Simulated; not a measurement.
# LiAl15N16, PBE: a self-consistent calculation at fixed positions

Program: an electronic-structure code (development build), plane waves with its own PAW datasets. The cell is a crystal's, with a point defect. It was generated, and needn't be a real material.

## Input

Lengths are in Å, energies in eV and positions fractional. Keys for the starting density, mixing and convergence are left out.

```yaml
crystal:
  lattice:
    - [6.17346418, 0.0, 0.0]
    - [-3.08673209, 5.34637681, 0.0]
    - [0.0, 0.0, 9.97014466]
  atoms:
    - { symbol: Li, position: [0.166666667, 0.833333333, 0.0] }
    - { symbol: Al, position: [0.166666667, 0.833333333, 0.5] }
    - { symbol: Al, position: [0.166666667, 0.333333333, 0.0] }
    - { symbol: Al, position: [0.166666667, 0.333333333, 0.5] }
    - { symbol: Al, position: [0.666666667, 0.833333333, 0.0] }
    - { symbol: Al, position: [0.666666667, 0.833333333, 0.5] }
    - { symbol: Al, position: [0.666666667, 0.333333333, 0.0] }
    - { symbol: Al, position: [0.666666667, 0.333333333, 0.5] }
    - { symbol: Al, position: [0.333333333, 0.666666667, 0.25] }
    - { symbol: Al, position: [0.333333333, 0.666666667, 0.75] }
    - { symbol: Al, position: [0.333333333, 0.166666667, 0.25] }
    - { symbol: Al, position: [0.333333333, 0.166666667, 0.75] }
    - { symbol: Al, position: [0.833333333, 0.666666667, 0.25] }
    - { symbol: Al, position: [0.833333333, 0.666666667, 0.75] }
    - { symbol: Al, position: [0.833333333, 0.166666667, 0.25] }
    - { symbol: Al, position: [0.833333333, 0.166666667, 0.75] }
    - { symbol: "N", position: [0.166666667, 0.833333333, 0.1895], spin: 0.25 }
    - { symbol: "N", position: [0.166666667, 0.833333333, 0.6895] }
    - { symbol: "N", position: [0.166666667, 0.333333333, 0.1895] }
    - { symbol: "N", position: [0.166666667, 0.333333333, 0.6895] }
    - { symbol: "N", position: [0.666666667, 0.833333333, 0.1895] }
    - { symbol: "N", position: [0.666666667, 0.833333333, 0.6895] }
    - { symbol: "N", position: [0.666666667, 0.333333333, 0.1895] }
    - { symbol: "N", position: [0.666666667, 0.333333333, 0.6895] }
    - { symbol: "N", position: [0.333333333, 0.666666667, 0.4395] }
    - { symbol: "N", position: [0.333333333, 0.666666667, 0.9395], spin: 0.25 }
    - { symbol: "N", position: [0.333333333, 0.166666667, 0.4395] }
    - { symbol: "N", position: [0.333333333, 0.166666667, 0.9395], spin: 0.25 }
    - { symbol: "N", position: [0.833333333, 0.666666667, 0.4395] }
    - { symbol: "N", position: [0.833333333, 0.666666667, 0.9395], spin: 0.25 }
    - { symbol: "N", position: [0.833333333, 0.166666667, 0.4395] }
    - { symbol: "N", position: [0.833333333, 0.166666667, 0.9395] }
kpoints:
  mp_grid: { grid: [4, 4, 2], shift: [0.0, 0.0, 0.0] }
magnetization:
  spin_polarized: true
scf:
  occupations: { method: fermi_dirac }
hamiltonian:
  pseudopotentials: { kind: paw }
  xc: pbe
basis:
  ecutwfc: 420
total_charge: -1
```

## Result

- Free energy: -14441.6795 eV per cell, -451.3025 eV per atom (its zero depends on the PAW datasets)
- Energy extrapolated to zero smearing: -14441.6149 eV per cell
- Valence electrons: 129
- k-points at the start of the run: 8
- Spin: collinear
- Total spin moment of the cell: about 0.9 μB

Electrons near each atom are the smooth valence density's integral over a sphere (radii in Å: Li 1.40, Al 1.40, N 1.02). The spheres may overlap, only waves up to 11 Å⁻¹ are summed, and the values aren't ionic charges. The spin moments are the program's own, from other spheres that don't overlap.

| Atom | Electrons | Spin moment, μB |
|---|---|---|
| Li 1 | 4.42 | 0.02 |
| Al 2 | 3.55 | 0.00 |
| Al 3 | 3.53 | 0.00 |
| Al 4 | 3.55 | 0.00 |
| Al 5 | 3.53 | 0.00 |
| Al 6 | 3.55 | 0.00 |
| Al 7 | 3.53 | 0.00 |
| Al 8 | 3.55 | 0.00 |
| Al 9 | 3.55 | 0.00 |
| Al 10 | 3.54 | 0.00 |
| Al 11 | 3.55 | 0.00 |
| Al 12 | 3.54 | 0.00 |
| Al 13 | 3.55 | 0.00 |
| Al 14 | 3.54 | 0.00 |
| Al 15 | 3.55 | 0.00 |
| Al 16 | 3.54 | 0.00 |
| N 17 | 5.09 | 0.06 |
| N 18 | 5.21 | 0.00 |
| N 19 | 5.21 | 0.00 |
| N 20 | 5.21 | 0.00 |
| N 21 | 5.21 | 0.00 |
| N 22 | 5.21 | 0.00 |
| N 23 | 5.21 | 0.00 |
| N 24 | 5.21 | 0.00 |
| N 25 | 5.21 | 0.00 |
| N 26 | 5.06 | 0.18 |
| N 27 | 5.21 | 0.00 |
| N 28 | 5.06 | 0.18 |
| N 29 | 5.21 | 0.00 |
| N 30 | 5.06 | 0.18 |
| N 31 | 5.21 | 0.00 |
| N 32 | 5.21 | 0.00 |

Long-wave Fourier components of the smooth valence density, as its integral over the cell times exp(-iG·r), in electrons:

| h k l | d, Å | Re | Im |
|---|---|---|---|
| 0 0 1 | 9.970 | 0.41 | -0.03 |
| 0 1 0 | 5.346 | 0.40 | 0.77 |
| 1 0 0 | 5.346 | 0.40 | -0.77 |
| 1 -1 0 | 5.346 | -0.40 | -0.77 |
| 0 0 2 | 4.985 | 0.85 | 0.01 |
| 0 1 1 | 4.712 | 0.50 | 0.78 |
| 0 1 -1 | 4.712 | 0.41 | 0.87 |
| 1 0 1 | 4.712 | 0.41 | -0.87 |
| 1 0 -1 | 4.712 | 0.50 | -0.78 |
| 1 -1 1 | 4.712 | -0.50 | -0.78 |
| 1 -1 -1 | 4.712 | -0.41 | -0.87 |
| 0 1 2 | 3.646 | 0.61 | 0.99 |
| 0 1 -2 | 3.646 | 0.56 | 1.07 |
| 1 0 2 | 3.646 | 0.56 | -1.07 |

This state isn't known to be the ground state.
